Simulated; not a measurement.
# S4Ru4, LDA with spin-orbit coupling: a self-consistent calculation at fixed positions

Program: an electronic-structure code (development build), plane waves with its own PAW datasets. The cell is a known structure type with other elements put in, at an estimated volume. It was generated, and needn't be a real material.

## Input

Lengths are in Å, energies in eV and positions fractional. Keys for the starting density, mixing and convergence are left out.

```yaml
crystal:
  lattice:
    - [0.0, 6.190724, 0.0]
    - [3.57422, 0.0, 0.0]
    - [0.0, 0.0, 5.415187]
  atoms:
    - { symbol: S, position: [0.33335, 0.99995, 0.25] }
    - { symbol: S, position: [0.83335, 0.49995, 0.25] }
    - { symbol: S, position: [0.16665, 0.49995, 0.75] }
    - { symbol: S, position: [0.66665, 0.99995, 0.75] }
    - { symbol: Ru, position: [0.0, 0.0, 0.0], spin: 2, spin_axis: [0.0, 0.0, 1.0] }
    - { symbol: Ru, position: [0.5, 0.5, 0.0], spin: 2, spin_axis: [0.0, 0.0, 1.0] }
    - { symbol: Ru, position: [0.0, 0.0, 0.5], spin: 2, spin_axis: [0.0, 0.0, 1.0] }
    - { symbol: Ru, position: [0.5, 0.5, 0.5], spin: 2, spin_axis: [0.0, 0.0, 1.0] }
kpoints:
  mp_grid: { grid: [3, 5, 4], shift: [0.0, 0.5, 0.0] }
magnetization:
  noncollinear: true
  spin_orbit: true
scf:
  occupations: { method: fermi_dirac }
hamiltonian:
  pseudopotentials: { kind: paw_fr }
  xc: lda
basis:
  ecutwfc: 420
```

## Result

- Free energy: -26518.5782 eV per cell, -3314.8223 eV per atom (its zero depends on the PAW datasets)
- Energy extrapolated to zero smearing: -26518.4762 eV per cell
- Valence electrons: 88
- k-points at the start of the run: 27
- Spin: spinor wavefunctions, with every site's spin moment under 0.01 μB

Electrons near each atom are the smooth valence density's integral over a sphere (radii in Å: S 1.32, Ru 1.40). The spheres may overlap, only waves up to 11 Å⁻¹ are summed, and the values aren't ionic charges.

| Atom | Electrons |
|---|---|
| S 1 | 5.56 |
| S 2 | 5.56 |
| S 3 | 5.56 |
| S 4 | 5.56 |
| Ru 5 | 15.32 |
| Ru 6 | 15.32 |
| Ru 7 | 15.32 |
| Ru 8 | 15.32 |

Long-wave Fourier components of the smooth valence density, as its integral over the cell times exp(-iG·r), in electrons:

| h k l | d, Å | Re | Im |
|---|---|---|---|
| 1 1 0 | 3.095 | 34.3 | 0.00 |
| 1 -1 0 | 3.095 | 34.3 | 0.00 |
| 2 0 0 | 3.095 | 34.3 | 0.00 |
| 0 0 2 | 2.708 | 26.7 | 0.00 |
| 1 1 1 | 2.687 | -7.07 | 0.00 |
| 1 1 -1 | 2.687 | 7.07 | 0.00 |
| 1 -1 1 | 2.687 | -7.07 | 0.00 |
| 1 -1 -1 | 2.687 | 7.07 | 0.00 |
| 2 0 1 | 2.687 | 7.08 | 0.00 |
| 2 0 -1 | 2.687 | -7.08 | 0.00 |
| 1 1 2 | 2.038 | 25.6 | 0.00 |
| 1 1 -2 | 2.038 | 25.6 | 0.00 |
| 1 -1 2 | 2.038 | 25.6 | 0.00 |
| 1 -1 -2 | 2.038 | 25.6 | 0.00 |

This state isn't known to be the ground state.
